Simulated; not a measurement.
# Se8P2Ag5, r2SCAN: a self-consistent calculation at fixed positions

Program: an electronic-structure code (development build), plane waves with its own PAW datasets. The cell is a crystal's, with a point defect. It was generated, and needn't be a real material.

## Input

Lengths are in Å, energies in eV and positions fractional. Keys for the starting density, mixing and convergence are left out.

```yaml
crystal:
  lattice:
    - [7.541613, 0.093458, 0.021684]
    - [0.08095, 6.618876, 0.0079]
    - [0.01799, 0.007566, 6.362817]
  atoms:
    - { symbol: Se, position: [0.501675, 0.354904, 0.123882] }
    - { symbol: Se, position: [0.004741, 0.637916, 0.640798] }
    - { symbol: Se, position: [0.263023, 0.116755, 0.619189] }
    - { symbol: Se, position: [0.248618, 0.852105, 0.145893] }
    - { symbol: Se, position: [0.753667, 0.113002, 0.631834] }
    - { symbol: Se, position: [0.748586, 0.892556, 0.1396] }
    - { symbol: P, position: [0.506331, 0.664385, 0.982876] }
    - { symbol: P, position: [0.02185, 0.336895, 0.502523] }
    - { symbol: Ag, position: [0.511296, 0.329824, 0.49051] }
    - { symbol: Ag, position: [0.997939, 0.64723, 0.981823] }
    - { symbol: Se, position: [0.50341, 0.674139, 0.647267] }
    - { symbol: Se, position: [0.984522, 0.327754, 0.149531] }
    - { symbol: Ag, position: [0.248383, 0.828355, 0.471378] }
    - { symbol: Ag, position: [0.765706, 0.157379, 0.966231] }
    - { symbol: Ag, position: [0.76718, 0.799957, 0.47204] }
kpoints:
  mp_grid: { grid: [3, 3, 3], shift: [0.5, 0.5, 0.0] }
magnetization:
  spin_polarized: false
scf:
  occupations: { method: fermi_dirac }
  lower_state_search: "off"
hamiltonian:
  pseudopotentials: { kind: paw }
  xc: r2scan
basis:
  ecutwfc: 500
```

## Result

- Free energy: -83354.4659 eV per cell, -5556.9644 eV per atom (its zero depends on the PAW datasets)
- Energy extrapolated to zero smearing: -83354.3960 eV per cell
- Valence electrons: 233
- k-points at the start of the run: 14
- Spin: not polarised

Electrons near each atom are the smooth valence density's integral over a sphere (radii in Å: Se 1.40, P 1.39, Ag 1.40). The spheres may overlap, only waves up to 11 Å⁻¹ are summed, and the values aren't ionic charges.

| Atom | Electrons |
|---|---|
| Se 1 | 15.23 |
| Se 2 | 15.70 |
| Se 3 | 15.38 |
| Se 4 | 15.46 |
| Se 5 | 15.53 |
| Se 6 | 15.74 |
| P 7 | 4.71 |
| P 8 | 4.63 |
| Ag 9 | 18.36 |
| Ag 10 | 18.50 |
| Se 11 | 15.46 |
| Se 12 | 15.32 |
| Ag 13 | 18.98 |
| Ag 14 | 18.98 |
| Ag 15 | 18.70 |

Long-wave Fourier components of the smooth valence density, as its integral over the cell times exp(-iG·r), in electrons:

| h k l | d, Å | Re | Im |
|---|---|---|---|
| 1 0 0 | 7.540 | 2.86 | 19.9 |
| 0 1 0 | 6.617 | 10.3 | 16.9 |
| 0 0 1 | 6.363 | -18.3 | -2.33 |
| 1 1 0 | 5.035 | 14.5 | 27.3 |
| 1 -1 0 | 4.914 | -17.7 | -11.8 |
| 1 0 1 | 4.876 | 20.3 | 17.5 |
| 1 0 -1 | 4.849 | 26.9 | 17.0 |
| 0 1 1 | 4.592 | -9.82 | -15.4 |
| 0 1 -1 | 4.581 | -6.94 | -11.3 |
| 1 1 1 | 3.959 | 3.05 | 5.04 |
| 1 1 -1 | 3.938 | 7.91 | 12.6 |
| 1 -1 1 | 3.893 | -24.6 | 11.2 |
| 1 -1 -1 | 3.885 | -21.8 | 19.0 |
| 2 0 0 | 3.770 | -9.49 | 6.11 |

This state isn't known to be the ground state.
